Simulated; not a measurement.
# VCl2, PBE with spin-orbit coupling: a self-consistent calculation at fixed positions

Program: an electronic-structure code (development build), plane waves with its own PAW datasets. The cell is strained, with displaced atoms. It was generated, and needn't be a real material.

## Input

Lengths are in Å, energies in eV and positions fractional. Keys for the starting density, mixing and convergence are left out.

```yaml
crystal:
  lattice:
    - [1.786958, 3.121944, -0.072133]
    - [-1.857647, 3.162756, 0.005012]
    - [-0.124932, -0.062757, 5.862894]
  atoms:
    - { symbol: V, position: [0.058325, 0.995336, 0.019109], spin: 2, spin_axis: [-0.89513, 0.40338, -0.1898] }
    - { symbol: Cl, position: [0.289572, 0.329152, 0.253161] }
    - { symbol: Cl, position: [0.635631, 0.757191, 0.715295] }
kpoints:
  mp_grid: { grid: [6, 6, 3], shift: [0.0, 0.5, 0.5] }
magnetization:
  noncollinear: true
  spin_orbit: true
scf:
  occupations: { method: fermi_dirac }
hamiltonian:
  pseudopotentials: { kind: paw_fr }
  xc: pbe
basis:
  ecutwfc: 420
```

## Result

- Free energy: -5074.1469 eV per cell, -1691.3823 eV per atom (its zero depends on the PAW datasets)
- Energy extrapolated to zero smearing: -5074.1417 eV per cell
- Valence electrons: 27
- k-points at the start of the run: 108
- Spin: spinor wavefunctions
- Total spin moment of the cell: about (-2.7, 1.2, -0.6) μB

Electrons near each atom are the smooth valence density's integral over a sphere (radii in Å: V 1.40, Cl 1.28). The spheres may overlap, only waves up to 11 Å⁻¹ are summed, and the values aren't ionic charges. The spin moments are the program's own, under a smooth weight round each atom that overlaps its neighbours', so an atom can show some of a neighbour's spin and they needn't add up to the total.

| Atom | Electrons | Spin moment (x, y, z), μB |
|---|---|---|
| V 1 | 11.88 | -2.13, 0.96, -0.45 |
| Cl 2 | 6.29 | -0.08, 0.03, -0.02 |
| Cl 3 | 6.17 | -0.02, 0.01, 0.00 |

Long-wave Fourier components of the smooth valence density, as the integral over the cell of the density times exp(-iG·r), in electrons:

| h k l | d, Å | Re | Im |
|---|---|---|---|
| 0 0 1 | 5.858 | 9.73 | -1.41 |
| 0 1 0 | 3.183 | 7.03 | 0.72 |
| 1 1 0 | 3.141 | 2.43 | -2.66 |
| 1 0 0 | 3.119 | 4.63 | -3.90 |
| 0 0 2 | 2.929 | 1.52 | -3.33 |
| 0 1 1 | 2.828 | 2.04 | 0.32 |
| 1 0 -1 | 2.809 | 13.6 | -1.16 |
| 1 1 -1 | 2.794 | 4.25 | -1.26 |
| 0 1 -1 | 2.766 | 13.5 | -1.01 |
| 1 1 1 | 2.743 | 11.4 | -3.17 |
| 1 0 1 | 2.700 | 2.15 | -5.31 |
| 1 0 -2 | 2.188 | 7.40 | -0.72 |
| 0 1 2 | 2.184 | 7.82 | -1.44 |
| 1 1 -2 | 2.166 | 9.48 | -1.36 |

This state isn't known to be the ground state.
